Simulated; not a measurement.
# I2SC5H3, PBE: a self-consistent calculation at fixed positions

Program: an electronic-structure code (development build), plane waves with its own PAW datasets. The cell is a known structure type with other elements put in, then strained and with its atoms displaced. It was generated, and needn't be a real material.

## Input

Lengths are in Å, energies in eV and positions fractional. Keys for the starting density, mixing and convergence are left out.

```yaml
crystal:
  lattice:
    - [-3.470886, 0.062275, 3.061279]
    - [3.522227, -0.108868, 3.117658]
    - [-0.188274, 9.086346, 3.025507]
  atoms:
    - { symbol: I, position: [0.00831, 0.982224, 0.655322] }
    - { symbol: I, position: [0.67577, 0.691458, 0.354294] }
    - { symbol: S, position: [0.777349, 0.781426, 0.991221] }
    - { symbol: C, position: [0.732169, 0.738459, 0.86314] }
    - { symbol: C, position: [0.610317, 0.614796, 0.13217] }
    - { symbol: C, position: [0.496929, 0.48873, 0.87761] }
    - { symbol: C, position: [0.418821, 0.396951, 0.125161] }
    - { symbol: H, position: [0.470108, 0.466606, 0.741393] }
    - { symbol: H, position: [0.208874, 0.209543, 0.263567] }
    - { symbol: C, position: [0.347509, 0.359433, 0.993371] }
    - { symbol: H, position: [0.165303, 0.162367, 0.006582] }
kpoints:
  mp_grid: { grid: [4, 4, 2], shift: [0.0, 0.5, 0.0] }
magnetization:
  spin_polarized: false
scf:
  occupations: { method: fermi_dirac }
  lower_state_search: "off"
hamiltonian:
  pseudopotentials: { kind: paw }
  xc: pbe
basis:
  ecutwfc: 420
```

## Result

- Free energy: -17217.0976 eV per cell, -1565.1907 eV per atom (its zero depends on the PAW datasets)
- Energy extrapolated to zero smearing: -17217.0235 eV per cell
- Valence electrons: 63
- k-points at the start of the run: 16
- Spin: not polarised

Electrons near each atom are the smooth valence density's integral over a sphere (radii in Å: I 1.40, S 1.32, C 1.06, H 0.66). The spheres may overlap, only waves up to 11 Å⁻¹ are summed, and the values aren't ionic charges.

| Atom | Electrons |
|---|---|
| I 1 | 15.09 |
| I 2 | 15.04 |
| S 3 | 7.51 |
| C 4 | 4.92 |
| C 5 | 4.97 |
| C 6 | 4.85 |
| C 7 | 4.58 |
| H 8 | 0.62 |
| H 9 | 0.55 |
| C 10 | 5.12 |
| H 11 | 0.81 |

Long-wave Fourier components of the smooth valence density, as its integral over the cell times exp(-iG·r), in electrons:

| h k l | d, Å | Re | Im |
|---|---|---|---|
| 0 0 1 | 9.101 | 1.62 | 0.95 |
| 0 1 0 | 4.566 | -1.14 | 16.9 |
| 0 0 2 | 4.551 | -2.65 | 1.28 |
| 1 0 1 | 4.475 | -3.11 | 12.0 |
| 0 1 1 | 4.473 | -5.00 | 9.20 |
| 1 0 0 | 4.431 | -2.59 | 14.3 |
| 0 1 -1 | 3.776 | -15.1 | -18.5 |
| 1 0 2 | 3.699 | -16.1 | -16.4 |
| 1 0 -1 | 3.625 | -15.6 | -17.6 |
| 0 1 2 | 3.625 | -15.1 | -16.0 |
| 1 -1 0 | 3.493 | 41.0 | -0.77 |
| 1 -1 1 | 3.315 | 2.92 | 1.00 |
| 1 -1 -1 | 3.210 | -1.38 | -0.23 |
| 1 1 1 | 3.089 | -11.2 | 20.7 |

This state isn't known to be the ground state.
